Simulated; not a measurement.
# Tl2O2Br2, B3LYP5: a self-consistent calculation at fixed positions

Program: an electronic-structure code (development build), plane waves with its own PAW datasets. The cell is a known structure type with other elements put in, then strained and with its atoms displaced. It was generated, and needn't be a real material.

## Input

Lengths are in Å, energies in eV and positions fractional. Keys for the starting density, mixing and convergence are left out.

```yaml
crystal:
  lattice:
    - [3.892405, -0.024591, -0.008698]
    - [-0.024591, 3.964469, 0.037198]
    - [-0.017941, 0.076724, 8.031461]
  atoms:
    - { symbol: Tl, position: [0.136157, 0.515796, 0.158563] }
    - { symbol: Tl, position: [0.531348, 0.039508, 0.854555] }
    - { symbol: O, position: [0.978509, 0.988994, 0.013475] }
    - { symbol: O, position: [0.529561, 0.5329, 0.991515] }
    - { symbol: Br, position: [0.994563, 0.488704, 0.669365] }
    - { symbol: Br, position: [0.544754, 0.944096, 0.351854] }
kpoints:
  mp_grid: { grid: [3, 3, 1], shift: [0, 0, 0] }
magnetization:
  spin_polarized: false
scf:
  occupations: { method: gaussian, width: 0.0986 }
hamiltonian:
  pseudopotentials: { kind: paw }
  xc: b3lyp5
basis:
  ecutwfc: 420
```

## Result

The hybrid ran on the mesh above. Its free energy and density were then corrected to a 5×5×3 mesh, by adding the change that a BLYP run showed between the two meshes.

- Free energy: -29613.7671 eV per cell, -4935.6278 eV per atom (its zero depends on the PAW datasets)
- Valence electrons: 52
- k-points at the start of the run: 5
- Spin: not polarised

Electrons near each atom are the smooth valence density's integral over a sphere (radii in Å: Tl 1.40, O 0.95, Br 1.40). The spheres may overlap, only waves up to 11 Å⁻¹ are summed, and the values aren't ionic charges.

| Atom | Electrons |
|---|---|
| Tl 1 | 11.19 |
| Tl 2 | 11.13 |
| O 3 | 5.58 |
| O 4 | 5.66 |
| Br 5 | 6.03 |
| Br 6 | 6.02 |

Long-wave Fourier components of the smooth valence density, as its integral over the cell times exp(-iG·r), in electrons:

| h k l | d, Å | Re | Im |
|---|---|---|---|
| 0 0 1 | 8.030 | 18.3 | -0.28 |
| 0 0 2 | 4.015 | 0.99 | 0.63 |
| 0 1 0 | 3.964 | -0.39 | 1.28 |
| 1 0 0 | 3.892 | -2.54 | -1.88 |
| 0 1 1 | 3.581 | 3.73 | 5.96 |
| 0 1 -1 | 3.528 | -3.26 | -6.05 |
| 1 0 -1 | 3.508 | 3.97 | 3.70 |
| 1 0 1 | 3.497 | -7.05 | -6.47 |
| 0 1 2 | 2.848 | 2.77 | 16.5 |
| 1 0 -2 | 2.801 | 5.34 | 18.2 |
| 1 -1 0 | 2.795 | -6.84 | 5.95 |
| 0 1 -2 | 2.795 | 0.65 | -13.7 |
| 1 0 2 | 2.789 | -6.78 | -12.6 |
| 1 1 0 | 2.760 | -5.96 | 6.61 |

This state isn't known to be the ground state.
